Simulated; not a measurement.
# SbGa, PBE: a self-consistent calculation at fixed positions

Program: an electronic-structure code (development build), plane waves with its own PAW datasets. The cell is a known structure type with other elements put in, at an estimated volume. It was generated, and needn't be a real material.

## Input

Lengths are in Å, energies in eV and positions fractional. Keys for the starting density, mixing and convergence are left out.

```yaml
crystal:
  lattice:
    - [0.0, 2.951793, 2.951793]
    - [2.951793, 0.0, 2.951793]
    - [2.951793, 2.951793, 0.0]
  atoms:
    - { symbol: Sb, position: [0.0, 0.0, 0.0] }
    - { symbol: Ga, position: [0.5, 0.5, 0.5] }
kpoints:
  mp_grid: { grid: [5, 5, 5], shift: [0.0, 0.0, 0.0] }
magnetization:
  spin_polarized: false
scf:
  occupations: { method: fermi_dirac, width: 0.0529 }
  lower_state_search: "off"
hamiltonian:
  pseudopotentials: { kind: paw }
  xc: pbe
basis:
  ecutwfc: 420
```

## Result

- Free energy: -10267.3949 eV per cell, -5133.6974 eV per atom (its zero depends on the PAW datasets)
- Energy extrapolated to zero smearing: -10267.3903 eV per cell
- Valence electrons: 28
- k-points at the start of the run: 10
- Spin: not polarised

Electrons near each atom are the smooth valence density's integral over a sphere (radii in Å: Sb 1.40, Ga 1.40). The spheres may overlap, only waves up to 11 Å⁻¹ are summed, and the values aren't ionic charges.

| Atom | Electrons |
|---|---|
| Sb 1 | 13.04 |
| Ga 2 | 11.82 |

Long-wave Fourier components of the smooth valence density, as its integral over the cell times exp(-iG·r), in electrons:

| h k l | d, Å | Re | Im |
|---|---|---|---|
| 0 0 1 | 3.408 | 0.09 | 0.00 |
| 0 1 0 | 3.408 | 0.09 | 0.00 |
| 1 0 0 | 3.408 | 0.09 | 0.00 |
| 1 1 1 | 3.408 | 0.09 | 0.00 |
| 0 1 1 | 2.952 | 17.7 | 0.00 |
| 1 0 1 | 2.952 | 17.7 | 0.00 |
| 1 1 0 | 2.952 | 17.7 | 0.00 |
| 0 1 -1 | 2.087 | 13.3 | 0.00 |
| 1 0 -1 | 2.087 | 13.3 | 0.00 |
| 1 1 2 | 2.087 | 13.3 | 0.00 |
| 1 2 1 | 2.087 | 13.3 | 0.00 |
| 1 -1 0 | 2.087 | 13.3 | 0.00 |
| 2 1 1 | 2.087 | 13.3 | 0.00 |
| 0 1 2 | 1.780 | -1.25 | 0.00 |

This state isn't known to be the ground state.
